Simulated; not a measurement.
# S2K2Cu2, HSE06: a self-consistent calculation at fixed positions

Program: an electronic-structure code (development build), plane waves with its own PAW datasets. The cell is a known structure type with other elements put in, at an estimated volume. It was generated, and needn't be a real material.

## Input

Lengths are in Å, energies in eV and positions fractional. Keys for the starting density, mixing and convergence are left out.

```yaml
crystal:
  lattice:
    - [4.13880488, 0.0, 0.0]
    - [-2.06940295, 3.58431444, 0.0]
    - [0.0, 0.0, 9.44598156]
  atoms:
    - { symbol: S, position: [0.3333, 0.6667, 0.25] }
    - { symbol: S, position: [0.6666, 0.3333, 0.75] }
    - { symbol: K, position: [0.0, 0.0, 0.0] }
    - { symbol: K, position: [0.0, 0.0, 0.5] }
    - { symbol: Cu, position: [0.3333, 0.6667, 0.75], spin: 1.0 }
    - { symbol: Cu, position: [0.6666, 0.3333, 0.25], spin: 1.0 }
kpoints:
  mp_grid: { grid: [3, 3, 1], shift: [0, 0, 0] }
magnetization:
  spin_polarized: true
scf:
  occupations: { method: fermi_dirac }
hamiltonian:
  pseudopotentials: { kind: paw }
  xc: hse06
basis:
  ecutwfc: 420
```

## Result

The hybrid ran on the mesh above. Its free energy and density were then corrected to a 5×5×2 mesh, by adding the change that a PBE run showed between the two meshes.

- Free energy: -18135.6254 eV per cell, -3022.6042 eV per atom (its zero depends on the PAW datasets)
- Valence electrons: 68
- k-points at the start of the run: 4
- Spin: collinear, with every site's spin moment under 0.01 μB

Electrons near each atom are the smooth valence density's integral over a sphere (radii in Å: S 1.32, K 1.40, Cu 1.40). The spheres may overlap, only waves up to 11 Å⁻¹ are summed, and the values aren't ionic charges.

| Atom | Electrons |
|---|---|
| S 1 | 5.35 |
| S 2 | 5.35 |
| K 3 | 7.84 |
| K 4 | 7.84 |
| Cu 5 | 18.45 |
| Cu 6 | 18.45 |

Long-wave Fourier components of the smooth valence density, as the integral over the cell of the density times exp(-iG·r), in electrons:

| h k l | d, Å | Re | Im |
|---|---|---|---|
| 0 0 2 | 4.723 | -29.3 | 0.00 |
| 0 1 0 | 3.584 | -7.47 | 0.00 |
| 1 -1 0 | 3.584 | -7.48 | -0.01 |
| 1 0 0 | 3.584 | -7.48 | -0.01 |
| 0 1 1 | 3.351 | -21.0 | 0.00 |
| 0 1 -1 | 3.351 | 21.0 | 0.00 |
| 1 -1 1 | 3.351 | -21.0 | -0.01 |
| 1 -1 -1 | 3.351 | 21.0 | 0.01 |
| 1 0 1 | 3.351 | 21.0 | 0.01 |
| 1 0 -1 | 3.351 | -21.0 | -0.01 |
| 0 1 2 | 2.855 | 26.4 | 0.00 |
| 0 1 -2 | 2.855 | 26.4 | 0.00 |
| 1 0 2 | 2.855 | 26.3 | 0.01 |
| 1 0 -2 | 2.855 | 26.3 | 0.01 |

This state isn't known to be the ground state.
